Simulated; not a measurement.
# C, a composed functional: a self-consistent calculation at fixed positions

Program: an electronic-structure code (development build), plane waves with its own PAW datasets. The system is an isolated atom, molecule or cluster in a periodic box.

## Input

Lengths are in Å, energies in eV and positions fractional. Keys for the starting density, mixing and convergence are left out.

```yaml
crystal:
  lattice:
    - [9.925737, 0.0, 0.0]
    - [0.0, 9.925737, 0.0]
    - [0.0, 0.0, 9.925737]
  atoms:
    - { symbol: C, position: [0.5, 0.5, 0.5], spin: 2.0 }
kpoints:
  mp_grid: { grid: [1, 1, 1], shift: [0.0, 0.0, 0.0] }
magnetization:
  spin_polarized: true
scf:
  occupations: { method: fermi_dirac }
hamiltonian:
  pseudopotentials: { kind: paw }
  xc:
    exchange: { pbe: { weight: 1.0, kappa: 0.459, mu: 0.1988 } }
    correlation: pbe
basis:
  ecutwfc: 420
```

## Result

- Free energy: -240.2583 eV per cell, -240.2583 eV per atom (its zero depends on the PAW datasets)
- Energy extrapolated to zero smearing: -240.1628 eV per cell
- Valence electrons: 4
- k-points at the start of the run: 1
- Spin: collinear
- Total spin moment of the cell: about 2.0 μB

Electrons near each atom are the smooth valence density's integral over a sphere (radii in Å: C 1.06). The spheres may overlap, only waves up to 11 Å⁻¹ are summed, and the values aren't ionic charges. The spin moments are the program's own, from other spheres that don't overlap.

| Atom | Electrons | Spin moment, μB |
|---|---|---|
| C 1 | 2.89 | 2.00 |

Long-wave Fourier components of the smooth valence density, as its integral over the cell times exp(-iG·r), in electrons:

| h k l | d, Å | Re | Im |
|---|---|---|---|
| 0 0 1 | 9.926 | -3.75 | 0.00 |
| 0 1 0 | 9.926 | -3.75 | 0.00 |
| 1 0 0 | 9.926 | -3.75 | 0.00 |
| 0 1 1 | 7.019 | 3.52 | 0.00 |
| 0 1 -1 | 7.019 | 3.52 | 0.00 |
| 1 0 1 | 7.019 | 3.52 | 0.00 |
| 1 0 -1 | 7.019 | 3.52 | 0.00 |
| 1 1 0 | 7.019 | 3.52 | 0.00 |
| 1 -1 0 | 7.019 | 3.52 | 0.00 |
| 1 1 1 | 5.731 | -3.31 | 0.00 |
| 1 1 -1 | 5.731 | -3.31 | 0.00 |
| 1 -1 1 | 5.731 | -3.31 | 0.00 |
| 1 -1 -1 | 5.731 | -3.31 | 0.00 |
| 0 0 2 | 4.963 | 3.12 | 0.00 |

This state isn't known to be the ground state.
